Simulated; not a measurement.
# Li4Be2Si2O8, PBE: a self-consistent calculation at fixed positions

Program: an electronic-structure code (development build), plane waves with its own PAW datasets. The cell matches entry 9013066 of the Crystallography Open Database, at 1.009 times its volume per atom.

## Input

Lengths are in Å, energies in eV and positions fractional. Keys for the starting density, mixing and convergence are left out.

```yaml
crystal:
  lattice:
    - [4.694013, 0.0, 0.0]
    - [0.0, 4.964821, 0.0]
    - [-0.035416, 0.0, 6.148254]
  atoms:
    - { symbol: Li, position: [0.0, 0.162, 0.56] }
    - { symbol: Li, position: [0.5, 0.838, 0.06] }
    - { symbol: Li, position: [0.5, 0.325, 0.735] }
    - { symbol: Li, position: [0.0, 0.675, 0.235] }
    - { symbol: Be, position: [0.52, 0.33, 0.245] }
    - { symbol: Be, position: [0.02, 0.67, 0.745] }
    - { symbol: Si, position: [0.0, 0.17, 0.0] }
    - { symbol: Si, position: [0.5, 0.83, 0.5] }
    - { symbol: O, position: [0.355, 0.16, 0.05] }
    - { symbol: O, position: [0.855, 0.84, 0.55] }
    - { symbol: O, position: [0.42, 0.15, 0.455] }
    - { symbol: O, position: [0.92, 0.85, 0.955] }
    - { symbol: O, position: [0.42, 0.65, 0.235] }
    - { symbol: O, position: [0.92, 0.35, 0.735] }
    - { symbol: O, position: [0.845, 0.345, 0.205] }
    - { symbol: O, position: [0.345, 0.655, 0.705] }
kpoints:
  mp_grid: { grid: [4, 4, 3], shift: [0.0, 0.0, 0.0] }
magnetization:
  spin_polarized: false
scf:
  occupations: { method: gaussian, width: 0.0105 }
  lower_state_search: "off"
hamiltonian:
  pseudopotentials: { kind: paw }
  xc: pbe
basis:
  ecutwfc: 420
```

## Result

- Free energy: -6833.0376 eV per cell, -427.0648 eV per atom (its zero depends on the PAW datasets)
- Energy extrapolated to zero smearing: -6833.0376 eV per cell
- Valence electrons: 72
- k-points at the start of the run: 21
- Spin: not polarised

Electrons near each atom are the smooth valence density's integral over a sphere (radii in Å: Li 1.40, Be 1.31, Si 1.40, O 0.95). The spheres may overlap, only waves up to 11 Å⁻¹ are summed, and the values aren't ionic charges.

| Atom | Electrons |
|---|---|
| Li 1 | 5.61 |
| Li 2 | 5.61 |
| Li 3 | 3.81 |
| Li 4 | 3.81 |
| Be 5 | 4.67 |
| Be 6 | 4.67 |
| Si 7 | 5.84 |
| Si 8 | 5.84 |
| O 9 | 5.87 |
| O 10 | 5.87 |
| O 11 | 5.88 |
| O 12 | 5.88 |
| O 13 | 5.85 |
| O 14 | 5.85 |
| O 15 | 5.88 |
| O 16 | 5.88 |

Long-wave Fourier components of the smooth valence density, as its integral over the cell times exp(-iG·r), in electrons:

| h k l | d, Å | Re | Im |
|---|---|---|---|
| 0 1 0 | 4.965 | 1.09 | 0.00 |
| 0 1 1 | 3.863 | -1.22 | -0.91 |
| 0 1 -1 | 3.863 | 1.22 | -0.91 |
| 1 0 -1 | 3.741 | 3.30 | -7.88 |
| 1 0 1 | 3.721 | 2.21 | 5.70 |
| 1 1 0 | 3.411 | 0.31 | -0.41 |
| 1 -1 0 | 3.411 | -0.31 | 0.41 |
| 0 0 2 | 3.074 | -1.71 | -10.7 |
| 1 1 -1 | 2.988 | 3.69 | -4.55 |
| 1 -1 -1 | 2.988 | 3.69 | -4.55 |
| 1 1 1 | 2.977 | -3.34 | 0.06 |
| 1 -1 1 | 2.977 | -3.34 | 0.06 |
| 0 1 2 | 2.614 | 20.3 | 2.53 |
| 0 1 -2 | 2.614 | 20.3 | -2.53 |

This state isn't known to be the ground state.
